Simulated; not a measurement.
# KCl, B3LYP: a self-consistent calculation at fixed positions

Program: an electronic-structure code (development build), plane waves with its own PAW datasets. The cell is a known structure type with other elements put in, then strained and with its atoms displaced. It was generated, and needn't be a real material.

## Input

Lengths are in Å, energies in eV and positions fractional. Keys for the starting density, mixing and convergence are left out.

```yaml
crystal:
  lattice:
    - [-0.021094, 2.864598, 2.845486]
    - [2.850335, -0.129634, 2.954026]
    - [2.760252, 2.883055, -0.03955]
  atoms:
    - { symbol: K, position: [0.002701, 0.998567, 0.984531] }
    - { symbol: Cl, position: [0.518727, 0.525974, 0.498724] }
kpoints:
  mp_grid: { grid: [3, 3, 3], shift: [0, 0, 0] }
magnetization:
  spin_polarized: false
scf:
  occupations: { method: gaussian, width: 0.013 }
hamiltonian:
  pseudopotentials: { kind: paw }
  xc: b3lyp
basis:
  ecutwfc: 420
```

## Result

The hybrid ran on the mesh above. Its free energy and density were then corrected to a 6×5×5 mesh, by adding the change that a BLYP run showed between the two meshes.

- Free energy: -2632.4983 eV per cell, -1316.2492 eV per atom (its zero depends on the PAW datasets)
- Valence electrons: 16
- k-points at the start of the run: 14
- Spin: not polarised

Electrons near each atom are the smooth valence density's integral over a sphere (radii in Å: K 1.40, Cl 1.28). The spheres may overlap, only waves up to 11 Å⁻¹ are summed, and the values aren't ionic charges.

| Atom | Electrons |
|---|---|
| K 1 | 7.95 |
| Cl 2 | 6.33 |

Long-wave Fourier components of the smooth valence density, as its integral over the cell times exp(-iG·r), in electrons:

| h k l | d, Å | Re | Im |
|---|---|---|---|
| 0 1 0 | 3.462 | 1.44 | 0.75 |
| 0 0 1 | 3.319 | 1.40 | 0.50 |
| 1 0 0 | 3.297 | 1.46 | 0.39 |
| 1 1 1 | 3.265 | 1.57 | 1.57 |
| 1 0 1 | 2.934 | 8.44 | 0.01 |
| 1 1 0 | 2.916 | 8.28 | -1.01 |
| 0 1 1 | 2.814 | 7.98 | -0.01 |
| 0 1 -1 | 2.122 | 4.94 | -0.58 |
| 1 -1 0 | 2.070 | 4.70 | 0.00 |
| 1 2 1 | 2.048 | 4.43 | -0.34 |
| 2 1 1 | 2.019 | 4.32 | -0.34 |
| 1 0 -1 | 2.002 | 4.31 | -0.51 |
| 1 1 2 | 1.994 | 4.20 | 0.18 |
| 1 -1 1 | 1.810 | 1.49 | 0.13 |

This state isn't known to be the ground state.
